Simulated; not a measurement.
# La4O4S4, a composed functional: a self-consistent calculation at fixed positions

Program: an electronic-structure code (development build), plane waves with its own PAW datasets. The cell is a known structure type with other elements put in, at an estimated volume. It was generated, and needn't be a real material.

## Input

Lengths are in Å, energies in eV and positions fractional. Keys for the starting density, mixing and convergence are left out.

```yaml
crystal:
  lattice:
    - [6.280551, 0.0, 0.0]
    - [0.0, 6.280551, 0.0]
    - [0.0, 0.0, 6.280551]
  atoms:
    - { symbol: La, position: [0.307, 0.307, 0.307] }
    - { symbol: La, position: [0.193, 0.693, 0.807] }
    - { symbol: La, position: [0.807, 0.193, 0.693] }
    - { symbol: La, position: [0.693, 0.807, 0.193] }
    - { symbol: O, position: [0.928, 0.928, 0.928] }
    - { symbol: O, position: [0.572, 0.072, 0.428] }
    - { symbol: O, position: [0.428, 0.572, 0.072] }
    - { symbol: O, position: [0.072, 0.428, 0.572] }
    - { symbol: S, position: [0.572, 0.572, 0.572] }
    - { symbol: S, position: [0.928, 0.428, 0.072] }
    - { symbol: S, position: [0.072, 0.928, 0.428] }
    - { symbol: S, position: [0.428, 0.072, 0.928] }
kpoints:
  mp_grid: { grid: [3, 3, 3], shift: [0.5, 0.5, 0.5] }
magnetization:
  spin_polarized: false
scf:
  occupations: { method: gaussian, width: 0.1597 }
  lower_state_search: "off"
hamiltonian:
  pseudopotentials: { kind: paw }
  xc:
    exchange: { pbe: { weight: 1.0, kappa: 0.615, mu: 0.1732 } }
    correlation: { pbe: { weight: 1.0, beta: 0.0618 } }
basis:
  ecutwfc: 420
```

## Result

- Free energy: -30642.6069 eV per cell, -2553.5506 eV per atom (its zero depends on the PAW datasets)
- Energy extrapolated to zero smearing: -30642.4877 eV per cell
- Valence electrons: 92
- k-points at the start of the run: 4
- Spin: not polarised

Electrons near each atom are the smooth valence density's integral over a sphere (radii in Å: La 1.40, O 0.95, S 1.32). The spheres may overlap, only waves up to 11 Å⁻¹ are summed, and the values aren't ionic charges.

| Atom | Electrons |
|---|---|
| La 1 | 8.31 |
| La 2 | 8.31 |
| La 3 | 8.31 |
| La 4 | 8.31 |
| O 5 | 5.58 |
| O 6 | 5.58 |
| O 7 | 5.58 |
| O 8 | 5.58 |
| S 9 | 5.21 |
| S 10 | 5.21 |
| S 11 | 5.21 |
| S 12 | 5.21 |

Long-wave Fourier components of the smooth valence density, as the integral over the cell of the density times exp(-iG·r), in electrons:

| h k l | d, Å | Re | Im |
|---|---|---|---|
| 0 1 1 | 4.441 | 0.00 | 10.5 |
| 0 1 -1 | 4.441 | 0.00 | 10.5 |
| 1 0 1 | 4.441 | 0.00 | 10.5 |
| 1 0 -1 | 4.441 | 0.00 | -10.5 |
| 1 1 0 | 4.441 | 0.00 | 10.5 |
| 1 -1 0 | 4.441 | 0.00 | 10.5 |
| 1 1 1 | 3.626 | 3.61 | 14.7 |
| 1 1 -1 | 3.626 | 3.61 | -14.7 |
| 1 -1 1 | 3.626 | 3.61 | -14.7 |
| 1 -1 -1 | 3.626 | 3.61 | 14.7 |
| 0 0 2 | 3.140 | 5.43 | 0.00 |
| 0 2 0 | 3.140 | 5.43 | 0.00 |
| 2 0 0 | 3.140 | 5.43 | 0.00 |
| 0 1 2 | 2.809 | 0.00 | 15.4 |

This state isn't known to be the ground state.
